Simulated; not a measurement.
# Co2F6Rb2, r2SCAN: a self-consistent calculation at fixed positions

Program: an electronic-structure code (development build), plane waves with its own PAW datasets. The cell is a known structure type with other elements put in, at an estimated volume. It was generated, and needn't be a real material.

## Input

Lengths are in Å, energies in eV and positions fractional. Keys for the starting density, mixing and convergence are left out.

```yaml
crystal:
  lattice:
    - [4.14300443, 0.0, 0.0]
    - [0.0, 4.14300443, 0.0]
    - [0.0, 0.0, 8.28600886]
  symmetry: { detect: false, time_reversal: true }
  atoms:
    - { symbol: Co, position: [0.0, 0.0, 0.0], spin: 3.0 }
    - { symbol: Co, position: [0.0, 0.0, 0.5], spin: -3.0 }
    - { symbol: F, position: [0.5, 0.0, 0.0] }
    - { symbol: F, position: [0.5, 0.0, 0.5] }
    - { symbol: F, position: [0.0, 0.5, 0.0] }
    - { symbol: F, position: [0.0, 0.5, 0.5] }
    - { symbol: F, position: [0.0, 0.0, 0.25] }
    - { symbol: F, position: [0.0, 0.0, 0.75] }
    - { symbol: Rb, position: [0.5, 0.5, 0.25] }
    - { symbol: Rb, position: [0.5, 0.5, 0.75] }
kpoints:
  mp_grid: { grid: [4, 4, 2], shift: [0.5, 0.5, 0.5] }
magnetization:
  spin_polarized: true
scf:
  occupations: { method: gaussian, width: 0.0673 }
hamiltonian:
  pseudopotentials: { kind: paw }
  xc: r2scan
basis:
  ecutwfc: 500
```

## Result

- Free energy: -21686.1976 eV per cell, -2168.6198 eV per atom (its zero depends on the PAW datasets)
- Energy extrapolated to zero smearing: -21686.1976 eV per cell
- Valence electrons: 94
- k-points at the start of the run: 16
- Spin: collinear
- Total spin moment of the cell: about 0.0 μB

Electrons near each atom are the smooth valence density's integral over a sphere (radii in Å: Co 1.39, F 0.96, Rb 1.40). The spheres may overlap, only waves up to 11 Å⁻¹ are summed, and the values aren't ionic charges. The spin moments are the program's own, from other spheres that don't overlap.

| Atom | Electrons | Spin moment, μB |
|---|---|---|
| Co 1 | 16.22 | 2.63 |
| Co 2 | 16.22 | -2.63 |
| F 3 | 6.74 | 0.06 |
| F 4 | 6.74 | -0.06 |
| F 5 | 6.74 | 0.06 |
| F 6 | 6.74 | -0.06 |
| F 7 | 6.74 | 0.00 |
| F 8 | 6.74 | 0.00 |
| Rb 9 | 7.50 | 0.00 |
| Rb 10 | 7.50 | 0.00 |

Long-wave Fourier components of the smooth valence density, as its integral over the cell times exp(-iG·r), in electrons:

| h k l | d, Å | Re | Im |
|---|---|---|---|
| 0 0 2 | 4.143 | 29.0 | 0.00 |
| 0 1 0 | 4.143 | 29.0 | 0.00 |
| 1 0 0 | 4.143 | 29.0 | 0.00 |
| 0 1 1 | 3.706 | 0.03 | 0.00 |
| 0 1 -1 | 3.706 | -0.03 | 0.00 |
| 0 1 2 | 2.929 | 21.7 | 0.00 |
| 0 1 -2 | 2.929 | 21.7 | 0.00 |
| 1 0 2 | 2.929 | 21.7 | 0.00 |
| 1 0 -2 | 2.929 | 21.6 | 0.00 |
| 1 1 0 | 2.929 | 21.7 | 0.00 |
| 1 -1 0 | 2.929 | 21.7 | 0.00 |
| 1 1 1 | 2.762 | 0.05 | 0.00 |
| 1 1 -1 | 2.762 | 0.03 | 0.00 |
| 1 -1 1 | 2.762 | -0.05 | 0.00 |

This state isn't known to be the ground state.
